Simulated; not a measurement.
# NaIn5Sn4, r2SCAN: a self-consistent calculation at fixed positions

Program: an electronic-structure code (development build), plane waves with its own PAW datasets. The cell is a known structure type with other elements put in, at an estimated volume. It was generated, and needn't be a real material.

## Input

Lengths are in Å, energies in eV and positions fractional. Keys for the starting density, mixing and convergence are left out.

```yaml
crystal:
  lattice:
    - [5.172895, 0.0, 0.0]
    - [-2.586447, 4.479859, 0.0]
    - [-2.586447, 1.493286, 11.612468]
  atoms:
    - { symbol: Na, position: [0.499, 0.501, 0.497] }
    - { symbol: In, position: [0.591, 0.409, 0.773] }
    - { symbol: In, position: [0.939, 0.061, 0.817] }
    - { symbol: Sn, position: [0.7673, 0.2327, 0.3019] }
    - { symbol: Sn, position: [0.6785, 0.3215, 0.0355] }
    - { symbol: In, position: [0.855, 0.145, 0.565] }
    - { symbol: Sn, position: [0.2213, 0.7787, 0.6639] }
    - { symbol: In, position: [0.06, 0.94, 0.18] }
    - { symbol: Sn, position: [0.3137, 0.6863, 0.9411] }
    - { symbol: In, position: [0.138, 0.862, 0.414] }
kpoints:
  mp_grid: { grid: [4, 4, 2], shift: [0.0, 0.0, 0.0] }
magnetization:
  spin_polarized: false
scf:
  occupations: { method: fermi_dirac }
  lower_state_search: "off"
hamiltonian:
  pseudopotentials: { kind: paw }
  xc: r2scan
basis:
  ecutwfc: 500
```

## Result

- Free energy: -53700.8708 eV per cell, -5370.0871 eV per atom (its zero depends on the PAW datasets)
- Energy extrapolated to zero smearing: -53700.7901 eV per cell
- Valence electrons: 130
- k-points at the start of the run: 14
- Spin: not polarised

Electrons near each atom are the smooth valence density's integral over a sphere (radii in Å: Na 1.40, In 1.40, Sn 1.40). The spheres may overlap, only waves up to 11 Å⁻¹ are summed, and the values aren't ionic charges.

| Atom | Electrons |
|---|---|
| Na 1 | 8.33 |
| In 2 | 11.47 |
| In 3 | 11.46 |
| Sn 4 | 12.15 |
| Sn 5 | 12.14 |
| In 6 | 11.47 |
| Sn 7 | 12.23 |
| In 8 | 11.37 |
| Sn 9 | 12.13 |
| In 10 | 11.51 |

Long-wave Fourier components of the smooth valence density, as its integral over the cell times exp(-iG·r), in electrons:

| h k l | d, Å | Re | Im |
|---|---|---|---|
| 0 0 1 | 11.613 | -4.26 | 11.5 |
| 0 0 2 | 5.806 | 0.32 | 4.45 |
| 1 0 0 | 4.443 | 9.20 | 5.51 |
| 1 -1 -1 | 4.443 | 9.20 | -5.50 |
| 0 1 0 | 4.443 | 9.20 | -5.51 |
| 1 0 -1 | 4.339 | -12.2 | 11.0 |
| 0 1 1 | 4.339 | -12.2 | -11.0 |
| 1 -1 0 | 4.339 | -12.2 | -11.0 |
| 1 0 1 | 3.984 | -0.78 | -6.15 |
| 1 -1 -2 | 3.984 | -0.78 | 6.13 |
| 0 1 -1 | 3.984 | -0.78 | 6.15 |
| 0 0 3 | 3.871 | -1.14 | -1.02 |
| 1 0 -2 | 3.768 | -12.8 | -1.96 |
| 1 -1 1 | 3.768 | -12.8 | 1.96 |

This state isn't known to be the ground state.
